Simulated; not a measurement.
# I4Be2K2LiAlF6, r2SCAN: a self-consistent calculation at fixed positions

Program: an electronic-structure code (development build), plane waves with its own PAW datasets. The cell is a stack of two films. It was generated, and needn't be a real material.

## Input

Lengths are in Å, energies in eV and positions fractional. Keys for the starting density, mixing and convergence are left out.

```yaml
crystal:
  lattice:
    - [6.031248, -0.054548, 0.179931]
    - [0.054595, -6.029123, -0.07466]
    - [0.322887, 0.133863, 10.585293]
  atoms:
    - { symbol: I, position: [0.164493, 0.897331, 0.221247] }
    - { symbol: I, position: [0.275513, 0.375862, 0.505197] }
    - { symbol: I, position: [0.673197, 0.889096, 0.52004] }
    - { symbol: I, position: [0.729726, 0.367722, 0.220313] }
    - { symbol: Be, position: [0.944843, 0.094672, 0.068651] }
    - { symbol: Be, position: [0.95621, 0.69838, 0.061711] }
    - { symbol: K, position: [0.322621, 0.88266, 0.872458] }
    - { symbol: K, position: [0.864761, 0.381033, 0.86405] }
    - { symbol: Li, position: [0.396439, 0.402258, 0.698266] }
    - { symbol: Al, position: [0.829435, 0.875345, 0.676352] }
    - { symbol: F, position: [0.803261, 0.898611, 0.842259] }
    - { symbol: F, position: [0.135204, 0.092257, 0.696225] }
    - { symbol: F, position: [0.413492, 0.417391, 0.86788] }
    - { symbol: F, position: [0.630682, 0.686064, 0.695763] }
    - { symbol: F, position: [0.093655, 0.665828, 0.700888] }
    - { symbol: F, position: [0.628697, 0.110392, 0.701809] }
kpoints:
  mp_grid: { grid: [3, 3, 2], shift: [0.0, 0.0, 0.0] }
magnetization:
  spin_polarized: false
scf:
  occupations: { method: cold, width: 0.0891 }
  lower_state_search: "off"
hamiltonian:
  pseudopotentials: { kind: paw }
  xc: r2scan
basis:
  ecutwfc: 500
```

## Result

- Free energy: -38988.7266 eV per cell, -2436.7954 eV per atom (its zero depends on the PAW datasets)
- Energy extrapolated to zero smearing: -38988.7296 eV per cell
- Valence electrons: 138
- k-points at the start of the run: 10
- Spin: not polarised

Electrons near each atom are the smooth valence density's integral over a sphere (radii in Å: I 1.40, Be 1.31, K 1.40, Li 1.40, Al 1.40, F 0.96). The spheres may overlap, only waves up to 11 Å⁻¹ are summed, and the values aren't ionic charges.

| Atom | Electrons |
|---|---|
| I 1 | 15.08 |
| I 2 | 15.04 |
| I 3 | 15.41 |
| I 4 | 15.00 |
| Be 5 | 1.40 |
| Be 6 | 1.29 |
| K 7 | 7.84 |
| K 8 | 7.84 |
| Li 9 | 3.55 |
| Al 10 | 4.85 |
| F 11 | 6.79 |
| F 12 | 6.68 |
| F 13 | 6.70 |
| F 14 | 6.85 |
| F 15 | 6.72 |
| F 16 | 6.78 |

Long-wave Fourier components of the smooth valence density, as its integral over the cell times exp(-iG·r), in electrons:

| h k l | d, Å | Re | Im |
|---|---|---|---|
| 0 0 1 | 10.568 | -14.2 | 24.0 |
| 0 1 0 | 6.027 | 6.89 | 1.96 |
| 1 0 0 | 6.022 | -3.26 | 3.95 |
| 1 0 1 | 5.374 | 8.12 | -6.18 |
| 0 1 -1 | 5.295 | 4.69 | -2.86 |
| 0 0 2 | 5.284 | -25.2 | -7.77 |
| 0 1 1 | 5.178 | -8.43 | 2.44 |
| 1 0 -1 | 5.101 | 11.3 | 10.9 |
| 1 1 0 | 4.302 | 5.36 | 6.61 |
| 1 -1 0 | 4.220 | 6.66 | -3.11 |
| 1 0 2 | 4.097 | -9.34 | -8.76 |
| 0 1 -2 | 4.025 | -7.13 | 3.39 |
| 1 1 1 | 4.019 | 10.1 | -40.9 |
| 1 -1 1 | 4.003 | -39.2 | -10.7 |

This state isn't known to be the ground state.
